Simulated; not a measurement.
# P2Co2Nb8, PBEsol: a self-consistent calculation at fixed positions

Program: an electronic-structure code (development build), plane waves with its own PAW datasets. The cell matches entry 1533943 of the Crystallography Open Database, at 1.001 times its volume per atom.

## Input

Lengths are in Å, energies in eV and positions fractional. Keys for the starting density, mixing and convergence are left out.

```yaml
crystal:
  lattice:
    - [6.120601, 0.0, 0.0]
    - [0.0, 6.120601, 0.0]
    - [0.0, 0.0, 4.998124]
  atoms:
    - { symbol: P, position: [0.5, 0.5, 0.25] }
    - { symbol: P, position: [0.5, 0.5, 0.75] }
    - { symbol: Co, position: [0.0, 0.0, 0.25] }
    - { symbol: Co, position: [0.0, 0.0, 0.75] }
    - { symbol: Nb, position: [0.162, 0.662, 0.0] }
    - { symbol: Nb, position: [0.338, 0.162, 0.0] }
    - { symbol: Nb, position: [0.838, 0.338, 0.0] }
    - { symbol: Nb, position: [0.662, 0.838, 0.0] }
    - { symbol: Nb, position: [0.162, 0.338, 0.5] }
    - { symbol: Nb, position: [0.338, 0.838, 0.5] }
    - { symbol: Nb, position: [0.838, 0.662, 0.5] }
    - { symbol: Nb, position: [0.662, 0.162, 0.5] }
kpoints:
  mp_grid: { grid: [3, 3, 4], shift: [0.0, 0.0, 0.0] }
magnetization:
  spin_polarized: false
scf:
  occupations: { method: fermi_dirac }
  lower_state_search: "off"
hamiltonian:
  pseudopotentials: { kind: paw }
  xc: pbesol
basis:
  ecutwfc: 420
```

## Result

- Free energy: -47635.8202 eV per cell, -3969.6517 eV per atom (its zero depends on the PAW datasets)
- Energy extrapolated to zero smearing: -47635.6364 eV per cell
- Valence electrons: 148
- k-points at the start of the run: 9
- Spin: not polarised

Electrons near each atom are the smooth valence density's integral over a sphere (radii in Å: P 1.39, Co 1.39, Nb 1.40). The spheres may overlap, only waves up to 11 Å⁻¹ are summed, and the values aren't ionic charges.

| Atom | Electrons |
|---|---|
| P 1 | 5.23 |
| P 2 | 5.23 |
| Co 3 | 17.27 |
| Co 4 | 17.27 |
| Nb 5 | 11.46 |
| Nb 6 | 11.46 |
| Nb 7 | 11.46 |
| Nb 8 | 11.46 |
| Nb 9 | 11.46 |
| Nb 10 | 11.46 |
| Nb 11 | 11.46 |
| Nb 12 | 11.46 |

Long-wave Fourier components of the smooth valence density, as its integral over the cell times exp(-iG·r), in electrons:

| h k l | d, Å | Re | Im |
|---|---|---|---|
| 0 1 0 | 6.121 | 23.7 | 0.00 |
| 1 0 0 | 6.121 | 23.7 | 0.00 |
| 1 1 0 | 4.328 | 14.7 | 0.00 |
| 1 -1 0 | 4.328 | 14.7 | 0.00 |
| 0 2 0 | 3.060 | 4.19 | 0.00 |
| 2 0 0 | 3.060 | 4.19 | 0.00 |
| 1 2 0 | 2.737 | 21.2 | 0.00 |
| 1 -2 0 | 2.737 | 21.2 | 0.00 |
| 2 1 0 | 2.737 | 21.2 | 0.00 |
| 2 -1 0 | 2.737 | 21.2 | 0.00 |
| 0 0 2 | 2.499 | 17.8 | 0.00 |
| 1 2 1 | 2.401 | -30.6 | 0.00 |
| 1 2 -1 | 2.401 | -30.6 | 0.00 |
| 1 -2 1 | 2.401 | 30.6 | 0.00 |

This state isn't known to be the ground state.
